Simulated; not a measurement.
# O9W2Li, PBE: a self-consistent calculation at fixed positions

Program: an electronic-structure code (development build), plane waves with its own PAW datasets. The system is an isolated atom, molecule or cluster in a periodic box.

## Input

Lengths are in Å, energies in eV and positions fractional. Keys for the starting density, mixing and convergence are left out.

```yaml
crystal:
  lattice:
    - [14.37499, 0.0, 0.0]
    - [0.0, 15.219332, 0.0]
    - [0.0, 0.0, 13.115032]
  atoms:
    - { symbol: O, position: [0.463505447, 0.543192181, 0.439901065] }
    - { symbol: W, position: [0.425964586, 0.425652364, 0.482624664] }
    - { symbol: O, position: [0.362658045, 0.401358192, 0.3743018] }
    - { symbol: O, position: [0.335092414, 0.455957567, 0.571646755] }
    - { symbol: W, position: [0.58258791, 0.567086076, 0.51871964] }
    - { symbol: O, position: [0.664907586, 0.53610833, 0.432542073] }
    - { symbol: O, position: [0.647384696, 0.591338916, 0.632715332] }
    - { symbol: O, position: [0.556435695, 0.683497942, 0.477431921] }
    - { symbol: O, position: [0.543701514, 0.452752501, 0.563260784] }
    - { symbol: O, position: [0.449091409, 0.316502058, 0.527790542] }
    - { symbol: Li, position: [0.407702789, 0.660348746, 0.476281946] }
    - { symbol: O, position: [0.533054964, 0.389606712, 0.367284668] }
kpoints:
  mp_grid: { grid: [1, 1, 1], shift: [0.0, 0.0, 0.0] }
magnetization:
  spin_polarized: false
scf:
  occupations: { method: gaussian, width: 0.0489 }
  lower_state_search: "off"
hamiltonian:
  pseudopotentials: { kind: paw }
  xc: pbe
basis:
  ecutwfc: 420
```

## Result

- Free energy: -26068.3213 eV per cell, -2172.3601 eV per atom (its zero depends on the PAW datasets)
- Energy extrapolated to zero smearing: -26068.2817 eV per cell
- Valence electrons: 85
- k-points at the start of the run: 1
- Spin: not polarised

Electrons near each atom are the smooth valence density's integral over a sphere (radii in Å: O 0.95, W 1.40, Li 1.40). The spheres may overlap, only waves up to 11 Å⁻¹ are summed, and the values aren't ionic charges.

| Atom | Electrons |
|---|---|
| O 1 | 5.74 |
| W 2 | 14.05 |
| O 3 | 5.62 |
| O 4 | 5.55 |
| W 5 | 13.95 |
| O 6 | 5.69 |
| O 7 | 5.55 |
| O 8 | 5.53 |
| O 9 | 5.66 |
| O 10 | 5.52 |
| Li 11 | 2.56 |
| O 12 | 5.18 |

Long-wave Fourier components of the smooth valence density, as its integral over the cell times exp(-iG·r), in electrons:

| h k l | d, Å | Re | Im |
|---|---|---|---|
| 0 1 0 | 15.219 | -68.1 | -2.95 |
| 1 0 0 | 14.375 | -68.0 | 1.37 |
| 0 0 1 | 13.115 | -74.6 | -4.07 |
| 1 1 0 | 10.450 | 39.6 | 1.54 |
| 1 -1 0 | 10.450 | 67.5 | -4.77 |
| 0 1 1 | 9.935 | 55.3 | 4.50 |
| 0 1 -1 | 9.935 | 63.8 | -1.31 |
| 1 0 1 | 9.689 | 56.7 | 3.57 |
| 1 0 -1 | 9.689 | 63.8 | -5.04 |
| 1 1 1 | 8.173 | -29.5 | -4.82 |
| 1 1 -1 | 8.173 | -41.0 | 3.35 |
| 1 -1 1 | 8.173 | -59.5 | 0.61 |
| 1 -1 -1 | 8.173 | -59.0 | 5.13 |
| 0 2 0 | 7.610 | 31.8 | 5.09 |

This state isn't known to be the ground state.
